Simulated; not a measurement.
# YPt, revPBE: a self-consistent calculation at fixed positions

Program: an electronic-structure code (development build), plane waves with its own PAW datasets. The system is an isolated atom, molecule or cluster in a periodic box.

## Input

Lengths are in Å, energies in eV and positions fractional. Keys for the starting density, mixing and convergence are left out.

```yaml
crystal:
  lattice:
    - [10.461181, 0.0, 0.0]
    - [0.0, 12.332316, 0.0]
    - [0.0, 0.0, 14.580309]
  atoms:
    - { symbol: "Y", position: [0.488993766, 0.397723492, 0.649524735], spin: 1.0 }
    - { symbol: Pt, position: [0.511006234, 0.602276508, 0.350475265], spin: 2.0 }
kpoints:
  mp_grid: { grid: [1, 1, 1], shift: [0.0, 0.0, 0.0] }
magnetization:
  spin_polarized: true
scf:
  occupations: { method: fermi_dirac }
hamiltonian:
  pseudopotentials: { kind: paw }
  xc: revpbe
basis:
  ecutwfc: 420
```

## Result

- Free energy: -16378.1875 eV per cell, -8189.0937 eV per atom (its zero depends on the PAW datasets)
- Energy extrapolated to zero smearing: -16378.0146 eV per cell
- Valence electrons: 29
- k-points at the start of the run: 1
- Spin: collinear
- Total spin moment of the cell: about 2.4 μB

Electrons near each atom are the smooth valence density's integral over a sphere (radii in Å: Y 1.40, Pt 1.40). The spheres may overlap, only waves up to 11 Å⁻¹ are summed, and the values aren't ionic charges. The spin moments are the program's own, from other spheres that don't overlap.

| Atom | Electrons | Spin moment, μB |
|---|---|---|
| Y 1 | 8.65 | 0.68 |
| Pt 2 | 16.51 | 1.51 |

Long-wave Fourier components of the smooth valence density, as its integral over the cell times exp(-iG·r), in electrons:

| h k l | d, Å | Re | Im |
|---|---|---|---|
| 0 0 1 | 14.580 | -16.6 | -6.11 |
| 0 1 0 | 12.332 | -22.2 | 4.53 |
| 1 0 0 | 10.461 | -27.2 | 0.52 |
| 0 1 1 | 9.416 | 25.7 | 2.19 |
| 0 1 -1 | 9.416 | -0.31 | -7.56 |
| 1 0 1 | 8.500 | 17.0 | 5.73 |
| 1 0 -1 | 8.500 | 14.1 | -6.35 |
| 1 1 0 | 7.978 | 19.8 | -4.89 |
| 1 -1 0 | 7.978 | 21.9 | 4.06 |
| 0 0 2 | 7.290 | -7.77 | 7.14 |
| 1 1 1 | 6.998 | -24.7 | -1.67 |
| 1 1 -1 | 6.998 | 2.03 | 7.43 |
| 1 -1 1 | 6.998 | -1.47 | -7.43 |
| 1 -1 -1 | 6.998 | -23.7 | 2.65 |

This state isn't known to be the ground state.
